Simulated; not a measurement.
# V3Ge6, r2SCAN: a self-consistent calculation at fixed positions

Program: an electronic-structure code (development build), plane waves with its own PAW datasets. The cell is a known structure type with other elements put in, at an estimated volume. It was generated, and needn't be a real material.

## Input

Lengths are in Å, energies in eV and positions fractional. Keys for the starting density, mixing and convergence are left out.

```yaml
crystal:
  lattice:
    - [2.436694, 4.220476, 0.0]
    - [-2.436694, 4.220476, 0.0]
    - [0.0, 0.0, 6.65454]
  atoms:
    - { symbol: V, position: [0.5, 0.5, 0.5] }
    - { symbol: V, position: [0.5, 0.0, 0.83333] }
    - { symbol: V, position: [0.0, 0.5, 0.16667] }
    - { symbol: Ge, position: [0.16667, 0.16667, 0.5] }
    - { symbol: Ge, position: [0.83333, 0.33334, 0.83333] }
    - { symbol: Ge, position: [0.66666, 0.16667, 0.16667] }
    - { symbol: Ge, position: [0.83333, 0.83333, 0.5] }
    - { symbol: Ge, position: [0.16667, 0.66666, 0.83333] }
    - { symbol: Ge, position: [0.33334, 0.83333, 0.16667] }
kpoints:
  mp_grid: { grid: [4, 4, 3], shift: [0.0, 0.0, 0.0] }
magnetization:
  spin_polarized: false
scf:
  occupations: { method: cold, width: 0.1009 }
  lower_state_search: "off"
hamiltonian:
  pseudopotentials: { kind: paw }
  xc: r2scan
basis:
  ecutwfc: 500
```

## Result

- Free energy: -34569.6318 eV per cell, -3841.0702 eV per atom (its zero depends on the PAW datasets)
- Energy extrapolated to zero smearing: -34569.6268 eV per cell
- Valence electrons: 123
- k-points at the start of the run: 8
- Spin: not polarised

Electrons near each atom are the smooth valence density's integral over a sphere (radii in Å: V 1.40, Ge 1.40). The spheres may overlap, only waves up to 11 Å⁻¹ are summed, and the values aren't ionic charges.

| Atom | Electrons |
|---|---|
| V 1 | 12.20 |
| V 2 | 12.20 |
| V 3 | 12.20 |
| Ge 4 | 13.15 |
| Ge 5 | 13.15 |
| Ge 6 | 13.15 |
| Ge 7 | 13.15 |
| Ge 8 | 13.15 |
| Ge 9 | 13.15 |

Long-wave Fourier components of the smooth valence density, as its integral over the cell times exp(-iG·r), in electrons:

| h k l | d, Å | Re | Im |
|---|---|---|---|
| 0 1 0 | 4.221 | 1.19 | 0.00 |
| 1 0 0 | 4.221 | 1.19 | 0.00 |
| 1 1 0 | 4.221 | 1.19 | 0.00 |
| 0 1 1 | 3.564 | -1.22 | -2.11 |
| 0 1 -1 | 3.564 | -1.22 | 2.11 |
| 1 0 1 | 3.564 | -1.22 | 2.11 |
| 1 0 -1 | 3.564 | -1.22 | -2.11 |
| 1 1 1 | 3.564 | 2.44 | 0.00 |
| 1 1 -1 | 3.564 | 2.44 | 0.00 |
| 0 1 2 | 2.613 | 1.46 | -2.53 |
| 0 1 -2 | 2.613 | 1.46 | 2.53 |
| 1 0 2 | 2.613 | 1.46 | 2.53 |
| 1 0 -2 | 2.613 | 1.46 | -2.53 |
| 1 1 2 | 2.613 | -2.92 | 0.00 |

This state isn't known to be the ground state.
